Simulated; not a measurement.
# Tl4Se4, PBE: a self-consistent calculation at fixed positions

Program: an electronic-structure code (development build), plane waves with its own PAW datasets. The cell is a slab in vacuum. It was generated, and needn't be a real material.

## Input

Lengths are in Å, energies in eV and positions fractional. Keys for the starting density, mixing and convergence are left out.

```yaml
crystal:
  lattice:
    - [6.629756, 0.0, 0.0]
    - [2.815898, -5.902514, 0.0]
    - [0.0, 0.0, 20.12743314]
  atoms:
    - { symbol: Tl, position: [0.59729, 0.428846, 0.4462196] }
    - { symbol: Tl, position: [0.134626, 0.856519, 0.44993913] }
    - { symbol: Tl, position: [0.863459, 0.65994, 0.57547766] }
    - { symbol: Tl, position: [0.388073, 0.151564, 0.59308854] }
    - { symbol: Se, position: [0.25404, 0.593013, 0.59011073] }
    - { symbol: Se, position: [0.116903, 0.430856, 0.40691146] }
    - { symbol: Se, position: [0.899884, 0.241445, 0.58363729] }
    - { symbol: Se, position: [0.583133, 0.8766, 0.48785865] }
kpoints:
  mp_grid: { grid: [3, 3, 1], shift: [0.0, 0.0, 0.0] }
magnetization:
  spin_polarized: false
scf:
  occupations: { method: fermi_dirac }
hamiltonian:
  pseudopotentials: { kind: paw }
  xc: pbe
basis:
  ecutwfc: 420
efield:
  axis: 3
  dipole_correction: true
```

## Result

- Free energy: -67651.8620 eV per cell, -8456.4827 eV per atom (its zero depends on the PAW datasets)
- Energy extrapolated to zero smearing: -67651.7317 eV per cell
- Valence electrons: 116
- k-points at the start of the run: 5
- Spin: not polarised

Electrons near each atom are the smooth valence density's integral over a sphere (radii in Å: Tl 1.40, Se 1.40). The spheres may overlap, only waves up to 11 Å⁻¹ are summed, and the values aren't ionic charges.

| Atom | Electrons |
|---|---|
| Tl 1 | 11.16 |
| Tl 2 | 11.17 |
| Tl 3 | 11.41 |
| Tl 4 | 11.25 |
| Se 5 | 15.01 |
| Se 6 | 14.72 |
| Se 7 | 14.86 |
| Se 8 | 14.97 |

Long-wave Fourier components of the smooth valence density, as its integral over the cell times exp(-iG·r), in electrons:

| h k l | d, Å | Re | Im |
|---|---|---|---|
| 0 0 1 | 20.127 | -102 | 11.2 |
| 0 0 2 | 10.064 | 66.4 | -17.1 |
| 0 0 3 | 6.709 | -21.7 | 15.0 |
| 1 0 0 | 5.984 | 6.80 | -9.20 |
| 0 1 0 | 5.902 | -16.6 | 1.48 |
| 1 0 1 | 5.736 | -5.83 | 6.18 |
| 1 0 -1 | 5.736 | -2.58 | 6.05 |
| 0 1 1 | 5.664 | 14.8 | -1.09 |
| 0 1 -1 | 5.664 | 10.6 | -5.79 |
| 1 1 0 | 5.569 | -9.91 | 4.25 |
| 1 1 1 | 5.367 | 7.23 | -2.01 |
| 1 1 -1 | 5.367 | 9.38 | -3.30 |
| 1 0 2 | 5.143 | 0.46 | 0.46 |
| 1 0 -2 | 5.143 | -5.68 | 2.90 |

This state isn't known to be the ground state.
